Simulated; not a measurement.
# Sn2Au2Y2, r2SCAN: a self-consistent calculation at fixed positions

Program: an electronic-structure code (development build), plane waves with its own PAW datasets. The cell is a crystal's, with a point defect. It was generated, and needn't be a real material.

## Input

Lengths are in Å, energies in eV and positions fractional. Keys for the starting density, mixing and convergence are left out.

```yaml
crystal:
  lattice:
    - [2.385286, 4.155233, -0.062331]
    - [-2.422005, 4.176433, -0.065314]
    - [0.004743, -0.117211, 7.421897]
  atoms:
    - { symbol: Sn, position: [0.767238, 0.598786, 0.475965] }
    - { symbol: Au, position: [0.361959, 0.319952, 0.985382] }
    - { symbol: "Y", position: [0.939711, 0.99557, 0.234502] }
    - { symbol: "Y", position: [0.006249, 0.021194, 0.772041] }
    - { symbol: Au, position: [0.636527, 0.674074, 0.052352] }
    - { symbol: Sn, position: [0.438403, 0.257559, 0.531228] }
kpoints:
  mp_grid: { grid: [4, 4, 3], shift: [0.5, 0.5, 0.0] }
magnetization:
  spin_polarized: false
scf:
  occupations: { method: fermi_dirac }
  lower_state_search: "off"
hamiltonian:
  pseudopotentials: { kind: paw }
  xc: r2scan
basis:
  ecutwfc: 500
```

## Result

- Free energy: -46126.4604 eV per cell, -7687.7434 eV per atom (its zero depends on the PAW datasets)
- Energy extrapolated to zero smearing: -46126.3917 eV per cell
- Valence electrons: 88
- k-points at the start of the run: 24
- Spin: not polarised

Electrons near each atom are the smooth valence density's integral over a sphere (radii in Å: Sn 1.40, Au 1.40, Y 1.40). The spheres may overlap, only waves up to 11 Å⁻¹ are summed, and the values aren't ionic charges.

| Atom | Electrons |
|---|---|
| Sn 1 | 12.42 |
| Au 2 | 17.91 |
| Y 3 | 8.84 |
| Y 4 | 8.76 |
| Au 5 | 17.92 |
| Sn 6 | 12.44 |

Long-wave Fourier components of the smooth valence density, as the integral over the cell of the density times exp(-iG·r), in electrons:

| h k l | d, Å | Re | Im |
|---|---|---|---|
| 0 0 1 | 7.419 | 11.4 | -3.55 |
| 0 1 0 | 4.179 | -7.77 | -5.37 |
| 1 1 0 | 4.164 | -8.43 | 3.39 |
| 1 0 0 | 4.148 | -13.9 | 8.70 |
| 0 0 2 | 3.710 | 30.0 | -6.22 |
| 1 1 -1 | 3.680 | 4.82 | -3.20 |
| 0 1 -1 | 3.667 | -10.9 | 0.49 |
| 1 0 -1 | 3.643 | -17.1 | -6.81 |
| 0 1 1 | 3.616 | 6.56 | 5.41 |
| 1 0 1 | 3.598 | 0.81 | -5.66 |
| 1 1 1 | 3.584 | -4.06 | 0.51 |
| 1 1 -2 | 2.814 | -20.7 | 0.37 |
| 0 1 -2 | 2.797 | -27.7 | -5.24 |
| 1 0 -2 | 2.785 | -30.7 | -5.09 |

This state isn't known to be the ground state.
